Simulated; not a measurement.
# Pr4Mg4Pd4, PBE: a self-consistent calculation at fixed positions

Program: an electronic-structure code (development build), plane waves with its own PAW datasets. The cell is a known structure type with other elements put in, then strained and with its atoms displaced. It was generated, and needn't be a real material.

## Input

Lengths are in Å, energies in eV and positions fractional. Keys for the starting density, mixing and convergence are left out.

```yaml
crystal:
  lattice:
    - [7.506179, -0.002734, 0.001435]
    - [-0.00159, 4.367451, -0.020765]
    - [0.001673, -0.041622, 8.712759]
  atoms:
    - { symbol: Pr, position: [0.079371, 0.284019, 0.682852] }
    - { symbol: Pr, position: [0.471782, 0.794793, 0.176342] }
    - { symbol: Pr, position: [0.512747, 0.223342, 0.811651] }
    - { symbol: Pr, position: [0.993874, 0.72217, 0.31028] }
    - { symbol: Mg, position: [0.116856, 0.286657, 0.068078] }
    - { symbol: Mg, position: [0.357555, 0.736499, 0.539629] }
    - { symbol: Mg, position: [0.669436, 0.257468, 0.424195] }
    - { symbol: Mg, position: [0.854834, 0.716193, 0.931306] }
    - { symbol: Pd, position: [0.263822, 0.240725, 0.352889] }
    - { symbol: Pd, position: [0.192089, 0.746788, 0.868883] }
    - { symbol: Pd, position: [0.742726, 0.235568, 0.16536] }
    - { symbol: Pd, position: [0.725537, 0.711437, 0.6224] }
kpoints:
  mp_grid: { grid: [3, 4, 2], shift: [0.5, 0.5, 0.5] }
magnetization:
  spin_polarized: false
scf:
  occupations: { method: fermi_dirac }
  lower_state_search: "off"
hamiltonian:
  pseudopotentials: { kind: paw }
  xc: pbe
basis:
  ecutwfc: 420
```

## Result

- Free energy: -63328.1975 eV per cell, -5277.3498 eV per atom (its zero depends on the PAW datasets)
- Energy extrapolated to zero smearing: -63327.2085 eV per cell
- Valence electrons: 164
- k-points at the start of the run: 12
- Spin: not polarised

Electrons near each atom are the smooth valence density's integral over a sphere (radii in Å: Pr 1.40, Mg 1.40, Pd 1.40). The spheres may overlap, only waves up to 11 Å⁻¹ are summed, and the values aren't ionic charges.

| Atom | Electrons |
|---|---|
| Pr 1 | 10.47 |
| Pr 2 | 10.43 |
| Pr 3 | 10.37 |
| Pr 4 | 10.43 |
| Mg 5 | 9.07 |
| Mg 6 | 9.03 |
| Mg 7 | 9.20 |
| Mg 8 | 8.99 |
| Pd 9 | 17.33 |
| Pd 10 | 17.35 |
| Pd 11 | 17.36 |
| Pd 12 | 17.21 |

Long-wave Fourier components of the smooth valence density, as its integral over the cell times exp(-iG·r), in electrons:

| h k l | d, Å | Re | Im |
|---|---|---|---|
| 0 0 1 | 8.713 | -2.17 | -5.75 |
| 1 0 0 | 7.506 | 2.30 | -3.03 |
| 1 0 1 | 5.688 | 14.1 | 0.93 |
| 1 0 -1 | 5.686 | 7.47 | -4.34 |
| 0 1 0 | 4.367 | -5.89 | -0.44 |
| 0 0 2 | 4.356 | -11.7 | 2.69 |
| 0 1 -1 | 3.919 | 30.1 | 6.37 |
| 0 1 1 | 3.889 | -24.6 | -3.99 |
| 1 -1 0 | 3.776 | -6.86 | -5.75 |
| 1 1 0 | 3.774 | -7.82 | 1.74 |
| 1 0 2 | 3.768 | 30.1 | 5.95 |
| 1 0 -2 | 3.767 | -29.0 | -5.51 |
| 2 0 0 | 3.753 | -31.7 | -15.5 |
| 1 -1 1 | 3.475 | -10.9 | 5.44 |

This state isn't known to be the ground state.
